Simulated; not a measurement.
# I2H2O2, a composed functional: a self-consistent calculation at fixed positions

Program: an electronic-structure code (development build), plane waves with its own PAW datasets. The cell is a known structure type with other elements put in, at an estimated volume, with no exact symmetry. It was generated, and needn't be a real material.

## Input

Lengths are in Å, energies in eV and positions fractional. Keys for the starting density, mixing and convergence are left out.

```yaml
crystal:
  lattice:
    - [3.68391579, 0.00912409, 0.03113844]
    - [0.00912409, 3.66585749, -0.03948485]
    - [0.07145349, -0.09060559, 8.4387108]
  atoms:
    - { symbol: I, position: [0.212097, 0.206374, 0.63554] }
    - { symbol: I, position: [0.757192, 0.725123, 0.33373] }
    - { symbol: H, position: [0.259718, 0.287132, 0.237278] }
    - { symbol: H, position: [0.796109, 0.735236, 0.782907] }
    - { symbol: O, position: [0.792333, 0.267787, 0.973087] }
    - { symbol: O, position: [0.283295, 0.733027, 0.007696] }
kpoints:
  mp_grid: { grid: [3, 3, 1], shift: [0, 0, 0] }
magnetization:
  spin_polarized: false
scf:
  occupations: { method: fermi_dirac }
hamiltonian:
  pseudopotentials: { kind: paw }
  xc: { exchange: pbesol, correlation: pbesol, exx: { coeff: 0.339 } }
basis:
  ecutwfc: 420
```

## Result

The hybrid ran on the mesh above. Its free energy and density were then corrected to a 5×5×2 mesh, by adding the change that a PBEsol run showed between the two meshes.

- Free energy: -16075.0878 eV per cell, -2679.1813 eV per atom (its zero depends on the PAW datasets)
- Valence electrons: 48
- k-points at the start of the run: 5
- Spin: not polarised

Electrons near each atom are the smooth valence density's integral over a sphere (radii in Å: I 1.40, H 0.66, O 0.95). The spheres may overlap, only waves up to 11 Å⁻¹ are summed, and the values aren't ionic charges.

| Atom | Electrons |
|---|---|
| I 1 | 14.87 |
| I 2 | 14.87 |
| H 3 | 0.32 |
| H 4 | 0.28 |
| O 5 | 5.09 |
| O 6 | 5.08 |

Long-wave Fourier components of the smooth valence density, as its integral over the cell times exp(-iG·r), in electrons:

| h k l | d, Å | Re | Im |
|---|---|---|---|
| 0 0 1 | 8.436 | -6.40 | -1.09 |
| 0 0 2 | 4.218 | 0.81 | -0.22 |
| 1 0 0 | 3.683 | 3.71 | 0.20 |
| 0 1 0 | 3.665 | 0.09 | 0.24 |
| 1 0 1 | 3.397 | 14.0 | 3.41 |
| 0 1 -1 | 3.389 | -19.6 | -2.16 |
| 1 0 -1 | 3.355 | -17.3 | -0.54 |
| 0 1 1 | 3.335 | 15.2 | 5.38 |
| 0 0 3 | 2.812 | 24.3 | 6.59 |
| 1 0 2 | 2.798 | -19.5 | -5.02 |
| 0 1 -2 | 2.797 | 15.2 | 0.78 |
| 1 0 -2 | 2.751 | 18.4 | -2.21 |
| 0 1 2 | 2.738 | -15.6 | -6.97 |
| 1 1 0 | 2.605 | -9.62 | -6.86 |

This state isn't known to be the ground state.
